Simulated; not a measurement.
# In2Ge2O7, a composed functional: a self-consistent calculation at fixed positions

Program: an electronic-structure code (development build), plane waves with its own PAW datasets. The cell is a known structure type with other elements put in, at an estimated volume. It was generated, and needn't be a real material.

## Input

Lengths are in Å, energies in eV and positions fractional. Keys for the starting density, mixing and convergence are left out.

```yaml
crystal:
  lattice:
    - [3.364144, 4.368412, 0.0]
    - [3.364144, -4.368412, 0.0]
    - [1.070312, 0.0, -4.658289]
  atoms:
    - { symbol: In, position: [0.30771, 0.69229, 0.0] }
    - { symbol: In, position: [0.69229, 0.30771, 0.0] }
    - { symbol: Ge, position: [0.2203, 0.2203, 0.5899] }
    - { symbol: Ge, position: [0.7797, 0.7797, 0.4101] }
    - { symbol: O, position: [0.0, 0.0, 0.5] }
    - { symbol: O, position: [0.3902, 0.3902, 0.2823] }
    - { symbol: O, position: [0.6098, 0.6098, 0.7177] }
    - { symbol: O, position: [0.3912, 0.0784, 0.7817] }
    - { symbol: O, position: [0.9216, 0.6088, 0.2183] }
    - { symbol: O, position: [0.6088, 0.9216, 0.2183] }
    - { symbol: O, position: [0.0784, 0.3912, 0.7817] }
kpoints:
  mp_grid: { grid: [4, 4, 4], shift: [0.0, 0.0, 0.5] }
magnetization:
  spin_polarized: false
scf:
  occupations: { method: fermi_dirac, width: 0.0132 }
  lower_state_search: "off"
hamiltonian:
  pseudopotentials: { kind: paw }
  xc: { exchange: r2scan, correlation: pbe }
basis:
  ecutwfc: 500
```

## Result

- Free energy: -23809.6782 eV per cell, -2164.5162 eV per atom (its zero depends on the PAW datasets)
- Energy extrapolated to zero smearing: -23809.6782 eV per cell
- Valence electrons: 96
- k-points at the start of the run: 20
- Spin: not polarised

Electrons near each atom are the smooth valence density's integral over a sphere (radii in Å: In 1.40, Ge 1.40, O 0.95). The spheres may overlap, only waves up to 11 Å⁻¹ are summed, and the values aren't ionic charges.

| Atom | Electrons |
|---|---|
| In 1 | 11.40 |
| In 2 | 11.40 |
| Ge 3 | 16.47 |
| Ge 4 | 16.47 |
| O 5 | 6.12 |
| O 6 | 5.94 |
| O 7 | 5.94 |
| O 8 | 5.90 |
| O 9 | 5.90 |
| O 10 | 5.90 |
| O 11 | 5.90 |

Long-wave Fourier components of the smooth valence density, as its integral over the cell times exp(-iG·r), in electrons:

| h k l | d, Å | Re | Im |
|---|---|---|---|
| 0 1 0 | 5.245 | -4.81 | 0.00 |
| 1 0 0 | 5.245 | -4.81 | 0.00 |
| 0 0 1 | 4.658 | -2.92 | 0.00 |
| 1 -1 0 | 4.368 | 15.9 | 0.00 |
| 0 1 1 | 3.841 | 2.90 | 0.00 |
| 1 0 1 | 3.841 | 2.90 | 0.00 |
| 1 1 0 | 3.279 | -14.8 | 0.00 |
| 0 1 -1 | 3.209 | -26.4 | 0.00 |
| 1 0 -1 | 3.209 | -26.4 | 0.00 |
| 1 -1 1 | 3.187 | -36.3 | 0.00 |
| 1 -1 -1 | 3.187 | -36.3 | 0.00 |
| 1 1 1 | 3.018 | 37.4 | 0.00 |
| 1 -2 0 | 2.662 | 11.5 | 0.00 |
| 2 -1 0 | 2.662 | 11.5 | 0.00 |

This state isn't known to be the ground state.
